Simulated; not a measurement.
# Co4Zn2Mg2ZrH2, a composed functional: a self-consistent calculation at fixed positions

Program: an electronic-structure code (development build), plane waves with its own PAW datasets. The cell is a stack of two films. It was generated, and needn't be a real material.

## Input

Lengths are in Å, energies in eV and positions fractional. Keys for the starting density, mixing and convergence are left out.

```yaml
crystal:
  lattice:
    - [3.682013, -0.027014, 0.020366]
    - [-1.724428, -3.213743, 0.009928]
    - [0.059038, -0.064593, 10.667939]
  atoms:
    - { symbol: Co, position: [0.189384, 0.012302, 0.038468], spin: 3.0 }
    - { symbol: Co, position: [0.53762, 0.632142, 0.414849], spin: 3.0 }
    - { symbol: Co, position: [0.874598, 0.335323, 0.230917], spin: 3.0 }
    - { symbol: Co, position: [0.210772, 0.012442, 0.591991], spin: 3.0 }
    - { symbol: Zn, position: [0.182903, 0.977163, 0.328945] }
    - { symbol: Zn, position: [0.568791, 0.686217, 0.683995] }
    - { symbol: Mg, position: [0.513429, 0.650749, 0.139182] }
    - { symbol: Mg, position: [0.873917, 0.315261, 0.505374] }
    - { symbol: Zr, position: [0.425775, 0.683062, 0.863594] }
    - { symbol: H, position: [0.05337, 0.040245, 0.923913] }
    - { symbol: H, position: [0.748096, 0.333525, 0.818119] }
kpoints:
  mp_grid: { grid: [6, 6, 2], shift: [0.5, 0.5, 0.5] }
magnetization:
  spin_polarized: true
scf:
  occupations: { method: fermi_dirac, width: 0.0406 }
hamiltonian:
  pseudopotentials: { kind: paw }
  xc: { exchange: r2scan, correlation: pbesol }
total_charge: -2
basis:
  ecutwfc: 500
```

## Result

- Free energy: -35259.2852 eV per cell, -3205.3896 eV per atom (its zero depends on the PAW datasets)
- Energy extrapolated to zero smearing: -35259.2727 eV per cell
- Valence electrons: 128
- k-points at the start of the run: 36
- Spin: collinear
- Total spin moment of the cell: about 1.1 μB

Electrons near each atom are the smooth valence density's integral over a sphere (radii in Å: Co 1.39, Zn 1.40, Mg 1.40, Zr 1.40, H 0.66). The spheres may overlap, only waves up to 11 Å⁻¹ are summed, and the values aren't ionic charges. The spin moments are the program's own, from other spheres that don't overlap.

| Atom | Electrons | Spin moment, μB |
|---|---|---|
| Co 1 | 17.33 | -0.13 |
| Co 2 | 17.14 | 0.72 |
| Co 3 | 17.07 | 0.45 |
| Co 4 | 17.15 | 0.42 |
| Zn 5 | 12.09 | -0.03 |
| Zn 6 | 12.53 | -0.01 |
| Mg 7 | 9.82 | -0.01 |
| Mg 8 | 10.01 | -0.02 |
| Zr 9 | 10.68 | 0.00 |
| H 10 | 0.89 | 0.00 |
| H 11 | 0.70 | 0.00 |

Long-wave Fourier components of the smooth valence density, as its integral over the cell times exp(-iG·r), in electrons:

| h k l | d, Å | Re | Im |
|---|---|---|---|
| 0 0 1 | 10.667 | -15.1 | -16.7 |
| 0 0 2 | 5.333 | 5.20 | -8.96 |
| 0 0 3 | 3.556 | 5.27 | 2.66 |
| 1 0 0 | 3.257 | -7.09 | -13.6 |
| 0 1 0 | 3.226 | 6.37 | 9.96 |
| 1 -1 0 | 3.138 | 14.6 | -2.07 |
| 1 0 1 | 3.128 | 8.90 | -17.5 |
| 1 0 -1 | 3.102 | -3.63 | 3.71 |
| 0 1 1 | 3.098 | -6.25 | 5.91 |
| 0 1 -1 | 3.078 | 15.5 | -5.40 |
| 1 -1 1 | 3.013 | -4.24 | 6.71 |
| 1 -1 -1 | 3.008 | -0.45 | -7.72 |
| 1 0 2 | 2.799 | -3.48 | -22.6 |
| 0 1 2 | 2.775 | 7.98 | -11.4 |

This state isn't known to be the ground state.
